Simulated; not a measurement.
# ErIn2Os2, PBE: a self-consistent calculation at fixed positions

Program: an electronic-structure code (development build), plane waves with its own PAW datasets. The cell is a known structure type with other elements put in, at an estimated volume. It was generated, and needn't be a real material.

## Input

Lengths are in Å, energies in eV and positions fractional. Keys for the starting density, mixing and convergence are left out.

```yaml
crystal:
  lattice:
    - [0.0, 4.378578, 0.0]
    - [4.378578, 0.0, 0.0]
    - [2.189289, 2.189289, -5.120574]
  atoms:
    - { symbol: Er, position: [0.0, 0.0, 0.0] }
    - { symbol: In, position: [0.3726, 0.3726, 0.2548] }
    - { symbol: In, position: [0.6274, 0.6274, 0.7452] }
    - { symbol: Os, position: [0.75, 0.25, 0.5] }
    - { symbol: Os, position: [0.25, 0.75, 0.5] }
kpoints:
  mp_grid: { grid: [5, 5, 4], shift: [0.5, 0.5, 0.5] }
magnetization:
  spin_polarized: false
scf:
  occupations: { method: methfessel_paxton, width: 0.0144 }
  lower_state_search: "off"
hamiltonian:
  pseudopotentials: { kind: paw }
  xc: pbe
basis:
  ecutwfc: 420
```

## Result

- Free energy: -46047.2822 eV per cell, -9209.4564 eV per atom (its zero depends on the PAW datasets)
- Energy extrapolated to zero smearing: -46047.2824 eV per cell
- Valence electrons: 80
- k-points at the start of the run: 30
- Spin: not polarised

Electrons near each atom are the smooth valence density's integral over a sphere (radii in Å: Er 1.40, In 1.40, Os 1.40). The spheres may overlap, only waves up to 11 Å⁻¹ are summed, and the values aren't ionic charges.

| Atom | Electrons |
|---|---|
| Er 1 | 19.93 |
| In 2 | 12.16 |
| In 3 | 12.16 |
| Os 4 | 14.95 |
| Os 5 | 14.95 |

Long-wave Fourier components of the smooth valence density, as its integral over the cell times exp(-iG·r), in electrons:

| h k l | d, Å | Re | Im |
|---|---|---|---|
| 0 0 1 | 5.121 | -8.27 | 0.00 |
| 0 1 0 | 4.026 | 3.96 | 0.00 |
| 0 1 1 | 4.026 | 3.96 | 0.00 |
| 1 0 0 | 4.026 | 3.96 | 0.00 |
| 1 0 1 | 4.026 | 3.96 | 0.00 |
| 1 1 1 | 3.096 | 11.6 | 0.00 |
| 1 -1 0 | 3.096 | 11.6 | 0.00 |
| 0 1 2 | 2.692 | 23.5 | 0.00 |
| 0 1 -1 | 2.692 | 23.5 | 0.00 |
| 1 0 2 | 2.692 | 23.5 | 0.00 |
| 1 0 -1 | 2.692 | 23.5 | 0.00 |
| 1 1 0 | 2.650 | 28.7 | 0.00 |
| 1 1 2 | 2.650 | 28.7 | 0.00 |
| 1 -1 1 | 2.650 | 28.7 | 0.00 |

This state isn't known to be the ground state.
